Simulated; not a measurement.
# Ni2FeSnSe4, r2SCAN with spin-orbit coupling: a self-consistent calculation at fixed positions

Program: an electronic-structure code (development build), plane waves with its own PAW datasets. The cell is a known structure type with other elements put in, at an estimated volume. It was generated, and needn't be a real material.

## Input

Lengths are in Å, energies in eV and positions fractional. Keys for the starting density, mixing and convergence are left out.

```yaml
crystal:
  lattice:
    - [0.0, 5.648948, 0.0]
    - [5.648948, 0.0, 0.0]
    - [2.824474, 2.824474, -5.559282]
  atoms:
    - { symbol: Ni, position: [0.75, 0.25, 0.5] }
    - { symbol: Ni, position: [0.25, 0.75, 0.5] }
    - { symbol: Fe, position: [0.0, 0.0, 0.0] }
    - { symbol: Sn, position: [0.5, 0.5, 0.0] }
    - { symbol: Se, position: [0.62593, 0.62593, 0.25976] }
    - { symbol: Se, position: [0.37407, 0.88569, 0.74024] }
    - { symbol: Se, position: [0.11431, 0.11431, 0.25976] }
    - { symbol: Se, position: [0.88569, 0.37407, 0.74024] }
kpoints:
  mp_grid: { grid: [4, 4, 3], shift: [0.5, 0.5, 0.0] }
magnetization:
  noncollinear: true
  spin_orbit: true
scf:
  occupations: { method: fermi_dirac }
hamiltonian:
  pseudopotentials: { kind: paw_fr }
  xc: r2scan
basis:
  ecutwfc: 500
```

## Result

- Free energy: -44099.9255 eV per cell, -5512.4907 eV per atom (its zero depends on the PAW datasets)
- Energy extrapolated to zero smearing: -44099.7785 eV per cell
- Valence electrons: 130
- k-points at the start of the run: 16
- Spin: spinor wavefunctions, with every site's spin moment under 0.01 μB

Electrons near each atom are the smooth valence density's integral over a sphere (radii in Å: Ni 1.38, Fe 1.40, Sn 1.40, Se 1.40). The spheres may overlap, only waves up to 11 Å⁻¹ are summed, and the values aren't ionic charges.

| Atom | Electrons |
|---|---|
| Ni 1 | 17.54 |
| Ni 2 | 17.54 |
| Fe 3 | 15.51 |
| Sn 4 | 12.39 |
| Se 5 | 15.16 |
| Se 6 | 15.16 |
| Se 7 | 15.16 |
| Se 8 | 15.16 |

Long-wave Fourier components of the smooth valence density, as its integral over the cell times exp(-iG·r), in electrons:

| h k l | d, Å | Re | Im |
|---|---|---|---|
| 0 0 1 | 5.559 | -10.5 | 0.00 |
| 0 1 0 | 5.036 | 4.30 | 0.00 |
| 0 1 1 | 5.036 | 4.30 | 0.00 |
| 1 0 0 | 5.036 | 4.30 | 0.00 |
| 1 0 1 | 5.036 | 4.30 | 0.00 |
| 1 1 1 | 3.994 | -7.51 | 0.00 |
| 1 -1 0 | 3.994 | -7.51 | 0.00 |
| 1 1 0 | 3.244 | 48.7 | -45.5 |
| 1 1 2 | 3.244 | 48.7 | 45.5 |
| 1 -1 1 | 3.244 | 48.7 | -45.5 |
| 1 -1 -1 | 3.244 | 48.7 | 45.5 |
| 0 1 2 | 3.099 | 2.09 | 0.00 |
| 0 1 -1 | 3.099 | 2.09 | 0.00 |
| 1 0 2 | 3.099 | 2.09 | 0.00 |

A later search on this cell and these settings reached a state 234 meV per atom lower, so the state above isn't the ground state.
